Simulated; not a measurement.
# H6Cl4C2, r2SCAN: a self-consistent calculation at fixed positions

Program: an electronic-structure code (development build), plane waves with its own PAW datasets. The cell is a known structure type with other elements put in, at an estimated volume. It was generated, and needn't be a real material.

## Input

Lengths are in Å, energies in eV and positions fractional. Keys for the starting density, mixing and convergence are left out.

```yaml
crystal:
  lattice:
    - [4.449124, 4.986399, 0.0]
    - [4.449124, -4.986399, 0.0]
    - [1.33621, 0.0, -3.612266]
  atoms:
    - { symbol: H, position: [0.225, 0.989, 0.996] }
    - { symbol: H, position: [0.011, 0.775, 0.004] }
    - { symbol: H, position: [0.775, 0.011, 0.004] }
    - { symbol: H, position: [0.989, 0.225, 0.996] }
    - { symbol: Cl, position: [0.2066, 0.7934, 0.0] }
    - { symbol: Cl, position: [0.7934, 0.2066, 0.0] }
    - { symbol: C, position: [0.3474, 0.6526, 0.5] }
    - { symbol: C, position: [0.6526, 0.3474, 0.5] }
    - { symbol: H, position: [0.237, 0.237, 0.369] }
    - { symbol: H, position: [0.763, 0.763, 0.631] }
    - { symbol: Cl, position: [0.2857, 0.2857, 0.6048] }
    - { symbol: Cl, position: [0.7143, 0.7143, 0.3952] }
kpoints:
  mp_grid: { grid: [3, 3, 5], shift: [0.0, 0.0, 0.0] }
magnetization:
  spin_polarized: false
scf:
  occupations: { method: fermi_dirac }
  lower_state_search: "off"
hamiltonian:
  pseudopotentials: { kind: paw }
  xc: r2scan
basis:
  ecutwfc: 500
```

## Result

- Free energy: -4910.4906 eV per cell, -409.2076 eV per atom (its zero depends on the PAW datasets)
- Energy extrapolated to zero smearing: -4910.3710 eV per cell
- Valence electrons: 42
- k-points at the start of the run: 16
- Spin: not polarised

Electrons near each atom are the smooth valence density's integral over a sphere (radii in Å: H 0.66, Cl 1.28, C 1.06). The spheres may overlap, only waves up to 11 Å⁻¹ are summed, and the values aren't ionic charges.

| Atom | Electrons |
|---|---|
| H 1 | 0.79 |
| H 2 | 0.79 |
| H 3 | 0.79 |
| H 4 | 0.79 |
| Cl 5 | 6.59 |
| Cl 6 | 6.59 |
| C 7 | 3.18 |
| C 8 | 3.18 |
| H 9 | 1.00 |
| H 10 | 1.00 |
| Cl 11 | 6.54 |
| Cl 12 | 6.54 |

Long-wave Fourier components of the smooth valence density, as its integral over the cell times exp(-iG·r), in electrons:

| h k l | d, Å | Re | Im |
|---|---|---|---|
| 1 0 0 | 6.400 | -1.52 | 0.00 |
| 0 1 0 | 6.400 | -1.52 | 0.00 |
| 1 -1 0 | 4.986 | 1.16 | 0.00 |
| 1 1 0 | 4.173 | 6.25 | 0.00 |
| 0 0 1 | 3.612 | -2.03 | 0.00 |
| 0 1 1 | 3.580 | 12.4 | 0.00 |
| 1 0 1 | 3.580 | 12.4 | 0.00 |
| 1 1 1 | 3.370 | 7.78 | 0.00 |
| 2 0 0 | 3.200 | -15.8 | 0.00 |
| 0 2 0 | 3.200 | -15.8 | 0.00 |
| 2 -1 0 | 3.088 | -3.21 | 0.00 |
| 1 -2 0 | 3.088 | -3.21 | 0.00 |
| 1 -1 1 | 2.925 | -9.87 | 0.00 |
| 1 -1 -1 | 2.925 | -9.87 | 0.00 |

This state isn't known to be the ground state.
